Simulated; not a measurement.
# Cl2B2O6Mg, a composed functional: a self-consistent calculation at fixed positions

Program: an electronic-structure code (development build), plane waves with its own PAW datasets. The cell is a known structure type with other elements put in, at an estimated volume. It was generated, and needn't be a real material.

## Input

Lengths are in Å, energies in eV and positions fractional. Keys for the starting density, mixing and convergence are left out.

```yaml
crystal:
  lattice:
    - [2.553333, 4.422499, 0.0]
    - [-2.553333, 4.422499, 0.0]
    - [0.0, -2.948333, 5.263097]
  atoms:
    - { symbol: Cl, position: [0.22414, 0.22414, 0.67242] }
    - { symbol: Cl, position: [0.77586, 0.77586, 0.32758] }
    - { symbol: B, position: [0.4099, 0.4099, 0.2297] }
    - { symbol: B, position: [0.5901, 0.5901, 0.7703] }
    - { symbol: O, position: [0.2606, 0.7083, 0.2295] }
    - { symbol: O, position: [0.2606, 0.2606, 0.2295] }
    - { symbol: O, position: [0.7083, 0.2606, 0.2295] }
    - { symbol: O, position: [0.7394, 0.2917, 0.7705] }
    - { symbol: O, position: [0.2917, 0.7394, 0.7705] }
    - { symbol: O, position: [0.7394, 0.7394, 0.7705] }
    - { symbol: Mg, position: [0.0, 0.0, 0.0] }
kpoints:
  mp_grid: { grid: [4, 4, 4], shift: [0.0, 0.0, 0.5] }
magnetization:
  spin_polarized: false
scf:
  occupations: { method: cold, width: 0.029 }
  lower_state_search: "off"
hamiltonian:
  pseudopotentials: { kind: paw }
  xc: { exchange: slater, correlation: lda }
basis:
  ecutwfc: 420
```

## Result

- Free energy: -7617.1547 eV per cell, -692.4686 eV per atom (its zero depends on the PAW datasets)
- Energy extrapolated to zero smearing: -7617.1539 eV per cell
- Valence electrons: 66
- k-points at the start of the run: 10
- Spin: not polarised

Electrons near each atom are the smooth valence density's integral over a sphere (radii in Å: Cl 1.28, B 1.15, O 0.95, Mg 1.40). The spheres may overlap, only waves up to 11 Å⁻¹ are summed, and the values aren't ionic charges.

| Atom | Electrons |
|---|---|
| Cl 1 | 5.78 |
| Cl 2 | 5.78 |
| B 3 | 6.07 |
| B 4 | 6.07 |
| O 5 | 5.74 |
| O 6 | 5.74 |
| O 7 | 5.74 |
| O 8 | 5.74 |
| O 9 | 5.74 |
| O 10 | 5.74 |
| Mg 11 | 9.88 |

Long-wave Fourier components of the smooth valence density, as its integral over the cell times exp(-iG·r), in electrons:

| h k l | d, Å | Re | Im |
|---|---|---|---|
| 0 0 1 | 5.263 | 8.26 | 0.00 |
| 0 1 0 | 4.259 | 2.55 | 0.00 |
| 1 0 0 | 4.259 | 2.55 | 0.00 |
| 1 1 -1 | 4.259 | 2.55 | 0.00 |
| 0 1 -1 | 3.858 | 10.5 | 0.00 |
| 1 0 -1 | 3.858 | 10.5 | 0.00 |
| 1 1 0 | 3.858 | 10.5 | 0.00 |
| 0 1 1 | 2.945 | 1.27 | 0.00 |
| 1 0 1 | 2.945 | 1.27 | 0.00 |
| 1 1 -2 | 2.945 | 1.27 | 0.00 |
| 0 0 2 | 2.631 | -21.3 | 0.00 |
| 0 1 -2 | 2.570 | 17.1 | 0.00 |
| 1 0 -2 | 2.570 | 17.1 | 0.00 |
| 1 1 1 | 2.570 | 17.1 | 0.00 |

This state isn't known to be the ground state.
